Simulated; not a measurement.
# Zn2Tl4N8, r2SCAN: a self-consistent calculation at fixed positions

Program: an electronic-structure code (development build), plane waves with its own PAW datasets. The cell is a known structure type with other elements put in, at an estimated volume. It was generated, and needn't be a real material.

## Input

Lengths are in Å, energies in eV and positions fractional. Keys for the starting density, mixing and convergence are left out.

```yaml
crystal:
  lattice:
    - [0.0, 4.917355, 4.917355]
    - [4.917355, 0.0, 4.917355]
    - [4.917355, 4.917355, 0.0]
  atoms:
    - { symbol: Zn, position: [0.0, 0.0, 0.0] }
    - { symbol: Zn, position: [0.25, 0.25, 0.25] }
    - { symbol: Tl, position: [0.625, 0.625, 0.625] }
    - { symbol: Tl, position: [0.125, 0.625, 0.625] }
    - { symbol: Tl, position: [0.625, 0.625, 0.125] }
    - { symbol: Tl, position: [0.625, 0.125, 0.625] }
    - { symbol: "N", position: [0.375, 0.375, 0.375] }
    - { symbol: "N", position: [0.375, 0.875, 0.875] }
    - { symbol: "N", position: [0.375, 0.375, 0.875] }
    - { symbol: "N", position: [0.875, 0.375, 0.875] }
    - { symbol: "N", position: [0.875, 0.375, 0.375] }
    - { symbol: "N", position: [0.875, 0.875, 0.875] }
    - { symbol: "N", position: [0.375, 0.875, 0.375] }
    - { symbol: "N", position: [0.875, 0.875, 0.375] }
kpoints:
  mp_grid: { grid: [3, 3, 3], shift: [0.0, 0.0, 0.0] }
magnetization:
  spin_polarized: false
scf:
  occupations: { method: cold, width: 0.1339 }
  lower_state_search: "off"
hamiltonian:
  pseudopotentials: { kind: paw }
  xc: r2scan
basis:
  ecutwfc: 500
```

## Result

- Free energy: -55541.0505 eV per cell, -3967.2179 eV per atom (its zero depends on the PAW datasets)
- Energy extrapolated to zero smearing: -55541.0579 eV per cell
- Valence electrons: 116
- k-points at the start of the run: 4
- Spin: not polarised

Electrons near each atom are the smooth valence density's integral over a sphere (radii in Å: Zn 1.40, Tl 1.40, N 1.02). The spheres may overlap, only waves up to 11 Å⁻¹ are summed, and the values aren't ionic charges.

| Atom | Electrons |
|---|---|
| Zn 1 | 11.26 |
| Zn 2 | 11.26 |
| Tl 3 | 11.15 |
| Tl 4 | 11.15 |
| Tl 5 | 11.15 |
| Tl 6 | 11.15 |
| N 7 | 4.46 |
| N 8 | 4.46 |
| N 9 | 4.46 |
| N 10 | 4.46 |
| N 11 | 4.46 |
| N 12 | 4.46 |
| N 13 | 4.46 |
| N 14 | 4.46 |

Long-wave Fourier components of the smooth valence density, as its integral over the cell times exp(-iG·r), in electrons:

| h k l | d, Å | Re | Im |
|---|---|---|---|
| 0 1 0 | 5.678 | -4.31 | 4.31 |
| 1 0 0 | 5.678 | -4.31 | 4.31 |
| 1 1 1 | 5.678 | -4.31 | -4.31 |
| 0 0 1 | 5.678 | -4.31 | 4.31 |
| 1 2 1 | 3.477 | 17.9 | 0.00 |
| 1 -1 0 | 3.477 | 17.9 | 0.00 |
| 2 1 1 | 3.477 | 17.9 | 0.00 |
| 0 1 -1 | 3.477 | 17.9 | 0.00 |
| 1 0 -1 | 3.477 | 17.9 | 0.00 |
| 1 1 2 | 3.477 | 17.9 | 0.00 |
| 0 2 1 | 2.965 | 17.9 | 17.9 |
| 2 0 1 | 2.965 | 17.9 | 17.9 |
| 0 1 2 | 2.965 | 17.9 | 17.9 |
| 1 0 2 | 2.965 | 17.9 | 17.9 |

This state isn't known to be the ground state.
